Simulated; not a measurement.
# Ag2O4Al2, r2SCAN: a self-consistent calculation at fixed positions

Program: an electronic-structure code (development build), plane waves with its own PAW datasets. The cell is strained, with displaced atoms. It was generated, and needn't be a real material.

## Input

Lengths are in Å, energies in eV and positions fractional. Keys for the starting density, mixing and convergence are left out.

```yaml
crystal:
  lattice:
    - [2.887886, 0.002194, 0.000762]
    - [-1.442043, 2.498863, -0.001016]
    - [0.003215, -0.003095, 12.176209]
  atoms:
    - { symbol: Ag, position: [0.326045, 0.677495, 0.247417] }
    - { symbol: Ag, position: [0.647137, 0.330029, 0.745173] }
    - { symbol: O, position: [0.323055, 0.655086, 0.080706] }
    - { symbol: O, position: [0.677482, 0.333678, 0.580857] }
    - { symbol: O, position: [0.353742, 0.68871, 0.424264] }
    - { symbol: O, position: [0.650664, 0.312793, 0.921776] }
    - { symbol: Al, position: [0.991366, 0.979078, 0.001408] }
    - { symbol: Al, position: [0.003811, 0.994438, 0.496971] }
kpoints:
  mp_grid: { grid: [7, 7, 2], shift: [0.0, 0.0, 0.5] }
magnetization:
  spin_polarized: false
scf:
  occupations: { method: cold, width: 0.1268 }
  lower_state_search: "off"
hamiltonian:
  pseudopotentials: { kind: paw }
  xc: r2scan
basis:
  ecutwfc: 500
```

## Result

- Free energy: -18569.9096 eV per cell, -2321.2387 eV per atom (its zero depends on the PAW datasets)
- Energy extrapolated to zero smearing: -18569.9096 eV per cell
- Valence electrons: 68
- k-points at the start of the run: 49
- Spin: not polarised

Electrons near each atom are the smooth valence density's integral over a sphere (radii in Å: Ag 1.40, O 0.95, Al 1.40). The spheres may overlap, only waves up to 11 Å⁻¹ are summed, and the values aren't ionic charges.

| Atom | Electrons |
|---|---|
| Ag 1 | 18.22 |
| Ag 2 | 18.24 |
| O 3 | 5.88 |
| O 4 | 5.87 |
| O 5 | 5.89 |
| O 6 | 5.85 |
| Al 7 | 3.68 |
| Al 8 | 3.78 |

Long-wave Fourier components of the smooth valence density, as the integral over the cell of the density times exp(-iG·r), in electrons:

| h k l | d, Å | Re | Im |
|---|---|---|---|
| 0 0 1 | 12.176 | -0.30 | 0.03 |
| 0 0 2 | 6.088 | -17.7 | -1.84 |
| 0 0 3 | 4.059 | 0.40 | 0.02 |
| 0 0 4 | 3.044 | 19.2 | 2.75 |
| 1 0 0 | 2.502 | -19.4 | -0.90 |
| 0 1 0 | 2.500 | -16.9 | 0.14 |
| 1 -1 0 | 2.499 | -18.8 | -1.00 |
| 1 0 1 | 2.451 | -24.0 | -2.46 |
| 1 0 -1 | 2.451 | 24.4 | 0.52 |
| 0 1 -1 | 2.449 | -25.5 | 0.18 |
| 0 1 1 | 2.449 | 25.2 | -0.56 |
| 1 -1 1 | 2.448 | 24.7 | 2.10 |
| 1 -1 -1 | 2.448 | -24.2 | -1.49 |
| 0 0 5 | 2.435 | -0.95 | -0.33 |

This state isn't known to be the ground state.
